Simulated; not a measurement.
# Hg2Tb2, PBE: a self-consistent calculation at fixed positions

Program: an electronic-structure code (development build), plane waves with its own PAW datasets. The cell matches entry 1537653 of the Crystallography Open Database, at 0.988 times its volume per atom.

## Input

Lengths are in Å, energies in eV and positions fractional. Keys for the starting density, mixing and convergence are left out.

```yaml
crystal:
  lattice:
    - [3.66307915, 0.0, 0.0]
    - [0.0, 3.66307915, 0.0]
    - [0.0, 0.0, 7.3261583]
  atoms:
    - { symbol: Hg, position: [0.0, 0.0, 0.0] }
    - { symbol: Hg, position: [0.0, 0.0, 0.5] }
    - { symbol: Tb, position: [0.5, 0.5, 0.25], spin: 6.0 }
    - { symbol: Tb, position: [0.5, 0.5, 0.75], spin: -6.0 }
kpoints:
  mp_grid: { grid: [5, 5, 3], shift: [0.5, 0.5, 0.5] }
magnetization:
  spin_polarized: true
scf:
  occupations: { method: cold, width: 0.0197 }
hamiltonian:
  pseudopotentials: { kind: paw }
  xc: pbe
basis:
  ecutwfc: 420
```

## Result

- Free energy: -47516.2430 eV per cell, -11879.0607 eV per atom (its zero depends on the PAW datasets)
- Energy extrapolated to zero smearing: -47516.2428 eV per cell
- Valence electrons: 78
- k-points at the start of the run: 38 (the crystal's symmetry wasn't imposed)
- Spin: collinear
- Total spin moment of the cell: about 0.0 μB

Electrons near each atom are the smooth valence density's integral over a sphere (radii in Å: Hg 1.40, Tb 1.40). The spheres may overlap, only waves up to 11 Å⁻¹ are summed, and the values aren't ionic charges. The spin moments are the program's own, from other spheres that don't overlap.

| Atom | Electrons | Spin moment, μB |
|---|---|---|
| Hg 1 | 18.73 | 0.00 |
| Hg 2 | 18.73 | 0.00 |
| Tb 3 | 16.77 | 5.77 |
| Tb 4 | 16.77 | -5.77 |

Long-wave Fourier components of the smooth valence density, as its integral over the cell times exp(-iG·r), in electrons:

| h k l | d, Å | Re | Im |
|---|---|---|---|
| 0 0 2 | 3.663 | 2.54 | 0.00 |
| 0 1 0 | 3.663 | 2.51 | 0.00 |
| 1 0 0 | 3.663 | 2.51 | 0.00 |
| 0 1 2 | 2.590 | 42.1 | 0.00 |
| 0 1 -2 | 2.590 | 42.1 | 0.00 |
| 1 0 2 | 2.590 | 42.1 | 0.00 |
| 1 0 -2 | 2.590 | 42.1 | 0.00 |
| 1 1 0 | 2.590 | 42.0 | 0.00 |
| 1 -1 0 | 2.590 | 42.0 | 0.00 |
| 1 1 2 | 2.115 | 0.03 | 0.00 |
| 1 1 -2 | 2.115 | 0.06 | 0.00 |
| 1 -1 2 | 2.115 | 0.05 | 0.00 |
| 1 -1 -2 | 2.115 | 0.06 | 0.00 |
| 0 0 4 | 1.831 | 26.7 | 0.00 |

This state isn't known to be the ground state. An open f shell has many self-consistent states, and a run often ends in a higher one.
